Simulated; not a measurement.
# Bi4F12, PBE: a self-consistent calculation at fixed positions

Program: an electronic-structure code (development build), plane waves with its own PAW datasets. The cell is strained, with displaced atoms. It was generated, and needn't be a real material.

## Input

Lengths are in Å, energies in eV and positions fractional. Keys for the starting density, mixing and convergence are left out.

```yaml
crystal:
  lattice:
    - [6.020749, 0.013584, -0.008919]
    - [0.013584, 5.954672, -0.039723]
    - [-0.008919, -0.039723, 5.902701]
  atoms:
    - { symbol: Bi, position: [0.747273, 0.76487, 0.770453] }
    - { symbol: Bi, position: [0.724088, 0.248128, 0.246156] }
    - { symbol: Bi, position: [0.302847, 0.233876, 0.7496] }
    - { symbol: Bi, position: [0.28956, 0.770332, 0.267925] }
    - { symbol: F, position: [0.043785, 0.992423, 0.042652] }
    - { symbol: F, position: [0.520857, 0.512622, 0.510188] }
    - { symbol: F, position: [0.984811, 0.441469, 0.507728] }
    - { symbol: F, position: [0.503085, 0.059346, 0.513854] }
    - { symbol: F, position: [0.528529, 0.496571, 0.975897] }
    - { symbol: F, position: [0.505665, 0.994044, 0.974778] }
    - { symbol: F, position: [0.017884, 0.480294, 0.980083] }
    - { symbol: F, position: [0.969992, 0.002333, 0.465813] }
    - { symbol: F, position: [0.278845, 0.159451, 0.2737] }
    - { symbol: F, position: [0.283359, 0.753205, 0.801606] }
    - { symbol: F, position: [0.768047, 0.765989, 0.320599] }
    - { symbol: F, position: [0.75563, 0.247133, 0.770319] }
kpoints:
  mp_grid: { grid: [3, 3, 3], shift: [0.5, 0.5, 0.5] }
magnetization:
  spin_polarized: false
scf:
  occupations: { method: fermi_dirac }
  lower_state_search: "off"
hamiltonian:
  pseudopotentials: { kind: paw }
  xc: pbe
basis:
  ecutwfc: 420
```

## Result

- Free energy: -59283.8587 eV per cell, -3705.2412 eV per atom (its zero depends on the PAW datasets)
- Energy extrapolated to zero smearing: -59283.8587 eV per cell
- Valence electrons: 144
- k-points at the start of the run: 14
- Spin: not polarised

Electrons near each atom are the smooth valence density's integral over a sphere (radii in Å: Bi 1.40, F 0.96). The spheres may overlap, only waves up to 11 Å⁻¹ are summed, and the values aren't ionic charges.

| Atom | Electrons |
|---|---|
| Bi 1 | 12.25 |
| Bi 2 | 12.29 |
| Bi 3 | 12.39 |
| Bi 4 | 12.28 |
| F 5 | 6.66 |
| F 6 | 6.68 |
| F 7 | 6.63 |
| F 8 | 6.77 |
| F 9 | 6.69 |
| F 10 | 6.73 |
| F 11 | 6.63 |
| F 12 | 6.66 |
| F 13 | 6.70 |
| F 14 | 6.65 |
| F 15 | 6.64 |
| F 16 | 6.66 |

Long-wave Fourier components of the smooth valence density, as its integral over the cell times exp(-iG·r), in electrons:

| h k l | d, Å | Re | Im |
|---|---|---|---|
| 1 0 0 | 6.021 | -10.7 | 2.86 |
| 0 1 0 | 5.954 | 8.48 | -3.92 |
| 0 0 1 | 5.902 | -0.67 | 1.38 |
| 1 1 0 | 4.243 | 0.59 | -4.57 |
| 1 -1 0 | 4.224 | -2.21 | -7.07 |
| 1 0 -1 | 4.221 | 1.11 | 0.58 |
| 0 1 -1 | 4.220 | -1.84 | 9.94 |
| 1 0 1 | 4.209 | -1.86 | -8.49 |
| 0 1 1 | 4.164 | 0.35 | -4.03 |
| 1 1 -1 | 3.464 | 7.04 | 14.3 |
| 1 -1 1 | 3.447 | -7.80 | 8.60 |
| 1 1 1 | 3.426 | -1.07 | -17.6 |
| 1 -1 -1 | 3.423 | -1.49 | -9.72 |
| 2 0 0 | 3.010 | -7.32 | 6.56 |

This state isn't known to be the ground state.
